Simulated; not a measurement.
# TaAl3, a composed functional: a self-consistent calculation at fixed positions

Program: an electronic-structure code (development build), plane waves with its own PAW datasets. The cell is strained, with displaced atoms. It was generated, and needn't be a real material.

## Input

Lengths are in Å, energies in eV and positions fractional. Keys for the starting density, mixing and convergence are left out.

```yaml
crystal:
  lattice:
    - [-0.018566, 3.997427, 0.068002]
    - [3.687072, -0.018566, -0.045444]
    - [1.884771, 1.913836, -4.288799]
  atoms:
    - { symbol: Ta, position: [0.489367, 0.484535, 0.067797] }
    - { symbol: Al, position: [0.990334, 0.989818, 0.994759] }
    - { symbol: Al, position: [0.742555, 0.231192, 0.537624] }
    - { symbol: Al, position: [0.303259, 0.768704, 0.464152] }
kpoints:
  mp_grid: { grid: [5, 5, 4], shift: [0.5, 0.5, 0.0] }
magnetization:
  spin_polarized: false
scf:
  occupations: { method: fermi_dirac, width: 0.0349 }
  lower_state_search: "off"
hamiltonian:
  pseudopotentials: { kind: paw }
  xc: { exchange: r2scan, correlation: pbe }
basis:
  ecutwfc: 500
```

## Result

- Free energy: -11563.8789 eV per cell, -2890.9697 eV per atom (its zero depends on the PAW datasets)
- Energy extrapolated to zero smearing: -11563.8779 eV per cell
- Valence electrons: 22
- k-points at the start of the run: 51
- Spin: not polarised

Electrons near each atom are the smooth valence density's integral over a sphere (radii in Å: Ta 1.40, Al 1.40). The spheres may overlap, only waves up to 11 Å⁻¹ are summed, and the values aren't ionic charges.

| Atom | Electrons |
|---|---|
| Ta 1 | 11.41 |
| Al 2 | 2.37 |
| Al 3 | 2.32 |
| Al 4 | 2.49 |

Long-wave Fourier components of the smooth valence density, as its integral over the cell times exp(-iG·r), in electrons:

| h k l | d, Å | Re | Im |
|---|---|---|---|
| 0 0 1 | 4.297 | 7.00 | -3.79 |
| 1 0 0 | 3.672 | -7.59 | -0.41 |
| 1 0 1 | 3.576 | -6.61 | 2.96 |
| 0 1 1 | 3.417 | -6.20 | 2.60 |
| 0 1 0 | 3.359 | -6.48 | -0.66 |
| 1 -1 0 | 2.722 | 5.52 | -0.08 |
| 1 1 1 | 2.697 | 5.22 | -1.35 |
| 1 0 -1 | 2.367 | -3.88 | -2.19 |
| 1 -1 -1 | 2.343 | 4.29 | 1.75 |
| 1 0 2 | 2.291 | -3.00 | 3.05 |
| 1 1 0 | 2.290 | 4.25 | 0.73 |
| 0 1 2 | 2.289 | -3.11 | 2.92 |
| 1 1 2 | 2.279 | 3.25 | -2.74 |
| 1 -1 1 | 2.258 | 3.71 | -1.87 |

This state isn't known to be the ground state.
